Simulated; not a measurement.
# Bi4Rh6S4, a composed functional: a self-consistent calculation at fixed positions

Program: an electronic-structure code (development build), plane waves with its own PAW datasets. The cell is a known structure type with other elements put in, at an estimated volume. It was generated, and needn't be a real material.

## Input

Lengths are in Å, energies in eV and positions fractional. Keys for the starting density, mixing and convergence are left out.

```yaml
crystal:
  lattice:
    - [-4.18549696, 4.18549696, 4.18549696]
    - [4.18549696, -4.18549696, 4.18549696]
    - [4.18549696, 4.18549696, -4.18549696]
  atoms:
    - { symbol: Bi, position: [0.5, 0.0, 0.4864] }
    - { symbol: Bi, position: [0.0136, 0.0136, 0.0136] }
    - { symbol: Bi, position: [0.0, 0.4864, 0.5] }
    - { symbol: Bi, position: [0.4864, 0.5, 0.0] }
    - { symbol: Rh, position: [0.25, 0.5367, 0.2867] }
    - { symbol: Rh, position: [0.75, 0.9633, 0.2133] }
    - { symbol: Rh, position: [0.2867, 0.25, 0.5367] }
    - { symbol: Rh, position: [0.2133, 0.75, 0.9633] }
    - { symbol: Rh, position: [0.5367, 0.2867, 0.25] }
    - { symbol: Rh, position: [0.9633, 0.2133, 0.75] }
    - { symbol: S, position: [0.9484, 0.5, 0.0] }
    - { symbol: S, position: [0.0, 0.9484, 0.5] }
    - { symbol: S, position: [0.5516, 0.5516, 0.5516] }
    - { symbol: S, position: [0.5, 0.0, 0.9484] }
kpoints:
  mp_grid: { grid: [3, 3, 3], shift: [0.5, 0.5, 0.5] }
magnetization:
  spin_polarized: false
scf:
  occupations: { method: fermi_dirac }
  lower_state_search: "off"
hamiltonian:
  pseudopotentials: { kind: paw }
  xc: { exchange: { b88: 0.53, pbe: 0.47 }, correlation: pbe }
basis:
  ecutwfc: 420
```

## Result

- Free energy: -91772.1347 eV per cell, -6555.1525 eV per atom (its zero depends on the PAW datasets)
- Energy extrapolated to zero smearing: -91771.9579 eV per cell
- Valence electrons: 186
- k-points at the start of the run: 4
- Spin: not polarised

Electrons near each atom are the smooth valence density's integral over a sphere (radii in Å: Bi 1.40, Rh 1.40, S 1.32). The spheres may overlap, only waves up to 11 Å⁻¹ are summed, and the values aren't ionic charges.

| Atom | Electrons |
|---|---|
| Bi 1 | 12.77 |
| Bi 2 | 12.77 |
| Bi 3 | 12.77 |
| Bi 4 | 12.77 |
| Rh 5 | 16.35 |
| Rh 6 | 16.35 |
| Rh 7 | 16.35 |
| Rh 8 | 16.35 |
| Rh 9 | 16.35 |
| Rh 10 | 16.35 |
| S 11 | 5.48 |
| S 12 | 5.48 |
| S 13 | 5.48 |
| S 14 | 5.48 |

Long-wave Fourier components of the smooth valence density, as its integral over the cell times exp(-iG·r), in electrons:

| h k l | d, Å | Re | Im |
|---|---|---|---|
| 0 0 1 | 5.919 | 0.00 | -21.2 |
| 0 1 0 | 5.919 | 0.00 | -21.2 |
| 0 1 -1 | 5.919 | 0.00 | 21.2 |
| 1 0 0 | 5.919 | 0.00 | -21.2 |
| 1 0 -1 | 5.919 | 0.00 | -21.2 |
| 1 -1 0 | 5.919 | 0.00 | 21.2 |
| 1 1 -1 | 4.186 | 2.96 | 0.00 |
| 1 -1 1 | 4.186 | 2.96 | 0.00 |
| 1 -1 -1 | 4.186 | 2.96 | 0.00 |
| 0 2 -1 | 3.417 | -9.82 | 25.0 |
| 1 1 0 | 3.417 | 9.82 | 25.0 |
| 1 1 -2 | 3.417 | -9.82 | -25.0 |
| 2 0 -1 | 3.417 | 9.82 | -25.0 |
| 0 1 1 | 3.417 | 9.82 | 25.0 |

This state isn't known to be the ground state.
